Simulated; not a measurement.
# Ga4I4Se4, a composed functional: a self-consistent calculation at fixed positions

Program: an electronic-structure code (development build), plane waves with its own PAW datasets. The cell is a known structure type with other elements put in, then strained and with its atoms displaced. It was generated, and needn't be a real material.

## Input

Lengths are in Å, energies in eV and positions fractional. Keys for the starting density, mixing and convergence are left out.

```yaml
crystal:
  lattice:
    - [7.862023, 0.190787, -0.050011]
    - [0.092589, 3.909368, 0.053436]
    - [-0.060807, 0.133877, 10.593477]
  atoms:
    - { symbol: Ga, position: [0.869696, 0.244269, 0.366077] }
    - { symbol: Ga, position: [0.629716, 0.747921, 0.871941] }
    - { symbol: Ga, position: [0.376613, 0.249355, 0.125887] }
    - { symbol: Ga, position: [0.130408, 0.76095, 0.633031] }
    - { symbol: I, position: [0.011696, 0.756809, 0.167753] }
    - { symbol: I, position: [0.483326, 0.250161, 0.671108] }
    - { symbol: I, position: [0.513277, 0.739047, 0.333222] }
    - { symbol: I, position: [0.988155, 0.230165, 0.825917] }
    - { symbol: Se, position: [0.170295, 0.264665, 0.450214] }
    - { symbol: Se, position: [0.34132, 0.748665, 0.942133] }
    - { symbol: Se, position: [0.671737, 0.244236, 0.05153] }
    - { symbol: Se, position: [0.829611, 0.752952, 0.546913] }
kpoints:
  mp_grid: { grid: [3, 5, 2], shift: [0.0, 0.5, 0.0] }
magnetization:
  spin_polarized: false
scf:
  occupations: { method: fermi_dirac }
  lower_state_search: "off"
hamiltonian:
  pseudopotentials: { kind: paw }
  xc: { exchange: { rpw86: 0.72, b88: 0.28 }, correlation: pbe }
basis:
  ecutwfc: 420
```

## Result

- Free energy: -67443.9034 eV per cell, -5620.3253 eV per atom (its zero depends on the PAW datasets)
- Energy extrapolated to zero smearing: -67443.7499 eV per cell
- Valence electrons: 184
- k-points at the start of the run: 16
- Spin: not polarised

Electrons near each atom are the smooth valence density's integral over a sphere (radii in Å: Ga 1.40, I 1.40, Se 1.40). The spheres may overlap, only waves up to 11 Å⁻¹ are summed, and the values aren't ionic charges.

| Atom | Electrons |
|---|---|
| Ga 1 | 11.72 |
| Ga 2 | 11.78 |
| Ga 3 | 11.73 |
| Ga 4 | 11.72 |
| I 5 | 15.01 |
| I 6 | 15.01 |
| I 7 | 15.02 |
| I 8 | 15.02 |
| Se 9 | 14.86 |
| Se 10 | 14.90 |
| Se 11 | 14.90 |
| Se 12 | 14.87 |

Long-wave Fourier components of the smooth valence density, as the integral over the cell of the density times exp(-iG·r), in electrons:

| h k l | d, Å | Re | Im |
|---|---|---|---|
| 0 0 1 | 10.590 | -0.01 | 0.90 |
| 1 0 0 | 7.855 | -1.19 | 0.64 |
| 1 0 -1 | 6.349 | -22.7 | 1.44 |
| 1 0 1 | 6.270 | -18.6 | 0.42 |
| 0 0 2 | 5.295 | 11.4 | 1.04 |
| 1 0 -2 | 4.417 | 5.04 | 2.53 |
| 1 0 2 | 4.364 | -8.34 | -0.40 |
| 2 0 0 | 3.927 | 21.0 | 1.53 |
| 0 1 0 | 3.905 | 1.59 | 0.09 |
| 2 0 -1 | 3.698 | -6.79 | 0.44 |
| 0 1 1 | 3.696 | -1.47 | 1.70 |
| 2 0 1 | 3.667 | 10.6 | 0.82 |
| 0 1 -1 | 3.632 | 5.04 | -2.10 |
| 1 1 0 | 3.566 | 2.39 | 0.79 |

This state isn't known to be the ground state.
